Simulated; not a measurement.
# Li4Cd2S8Ge2, PBE: a self-consistent calculation at fixed positions

Program: an electronic-structure code (development build), plane waves with its own PAW datasets. The cell is a crystal's, with a point defect. It was generated, and needn't be a real material. It carries a charge of -1 e.

## Input

Lengths are in Å, energies in eV and positions fractional. Keys for the starting density, mixing and convergence are left out.

```yaml
crystal:
  lattice:
    - [6.716322, -0.085944, -0.100349]
    - [-0.089977, 6.54351, -0.020795]
    - [-0.135541, -0.024872, 7.761503]
  atoms:
    - { symbol: Li, position: [0.059701, 0.864173, 0.889022] }
    - { symbol: Li, position: [0.53218, 0.17368, 0.388546] }
    - { symbol: Li, position: [0.539068, 0.692657, 0.116905] }
    - { symbol: Li, position: [0.042234, 0.335702, 0.60069] }
    - { symbol: Cd, position: [0.529381, 0.6877, 0.642692] }
    - { symbol: Cd, position: [0.043115, 0.323267, 0.134206] }
    - { symbol: S, position: [0.025363, 0.809181, 0.375106] }
    - { symbol: Ge, position: [0.518762, 0.180283, 0.884975] }
    - { symbol: Ge, position: [0.633311, 0.340345, 0.658935] }
    - { symbol: S, position: [0.149763, 0.657512, 0.154746] }
    - { symbol: S, position: [0.643626, 0.864118, 0.879108] }
    - { symbol: S, position: [0.147394, 0.121871, 0.384064] }
    - { symbol: S, position: [0.663768, 0.82269, 0.395186] }
    - { symbol: S, position: [0.161783, 0.208187, 0.888631] }
    - { symbol: S, position: [0.154494, 0.648364, 0.627861] }
    - { symbol: S, position: [0.660476, 0.323167, 0.125304] }
kpoints:
  mp_grid: { grid: [3, 3, 3], shift: [0.5, 0.0, 0.5] }
magnetization:
  spin_polarized: true
scf:
  occupations: { method: fermi_dirac, width: 0.0402 }
hamiltonian:
  pseudopotentials: { kind: paw }
  xc: pbe
total_charge: -1
basis:
  ecutwfc: 420
```

## Result

- Free energy: -33132.7747 eV per cell, -2070.7984 eV per atom (its zero depends on the PAW datasets)
- Energy extrapolated to zero smearing: -33132.7699 eV per cell
- Valence electrons: 129
- k-points at the start of the run: 14
- Spin: collinear
- Total spin moment of the cell: about 1.0 μB

Electrons near each atom are the smooth valence density's integral over a sphere (radii in Å: Li 1.40, Cd 1.40, S 1.32, Ge 1.40). The spheres may overlap, only waves up to 11 Å⁻¹ are summed, and the values aren't ionic charges. The spin moments are the program's own, from other spheres that don't overlap.

| Atom | Electrons | Spin moment, μB |
|---|---|---|
| Li 1 | 2.72 | 0.00 |
| Li 2 | 2.83 | 0.04 |
| Li 3 | 2.87 | 0.00 |
| Li 4 | 3.06 | 0.01 |
| Cd 5 | 19.21 | 0.02 |
| Cd 6 | 19.13 | 0.00 |
| S 7 | 5.31 | -0.02 |
| Ge 8 | 13.33 | 0.01 |
| Ge 9 | 13.21 | 0.17 |
| S 10 | 5.50 | 0.01 |
| S 11 | 5.54 | 0.02 |
| S 12 | 5.42 | 0.00 |
| S 13 | 5.39 | 0.01 |
| S 14 | 5.52 | 0.01 |
| S 15 | 5.32 | 0.01 |
| S 16 | 5.41 | 0.03 |

Long-wave Fourier components of the smooth valence density, as the integral over the cell of the density times exp(-iG·r), in electrons:

| h k l | d, Å | Re | Im |
|---|---|---|---|
| 0 0 1 | 7.758 | 2.31 | 12.4 |
| 1 0 0 | 6.712 | -13.9 | 4.37 |
| 0 1 0 | 6.542 | -11.5 | -13.6 |
| 1 0 -1 | 5.160 | 22.2 | 30.8 |
| 0 1 -1 | 5.019 | 10.5 | -22.5 |
| 1 0 1 | 4.996 | 0.77 | -42.3 |
| 0 1 1 | 4.984 | -2.38 | -25.7 |
| 1 -1 0 | 4.748 | -1.74 | 10.1 |
| 1 1 0 | 4.623 | -2.46 | -11.8 |
| 1 -1 -1 | 4.083 | -19.5 | -1.50 |
| 1 1 -1 | 4.020 | -11.1 | -5.93 |
| 1 -1 1 | 4.018 | 0.26 | 4.68 |
| 1 1 1 | 3.925 | -17.5 | 18.0 |
| 0 0 2 | 3.879 | -6.18 | -22.6 |

This state isn't known to be the ground state.
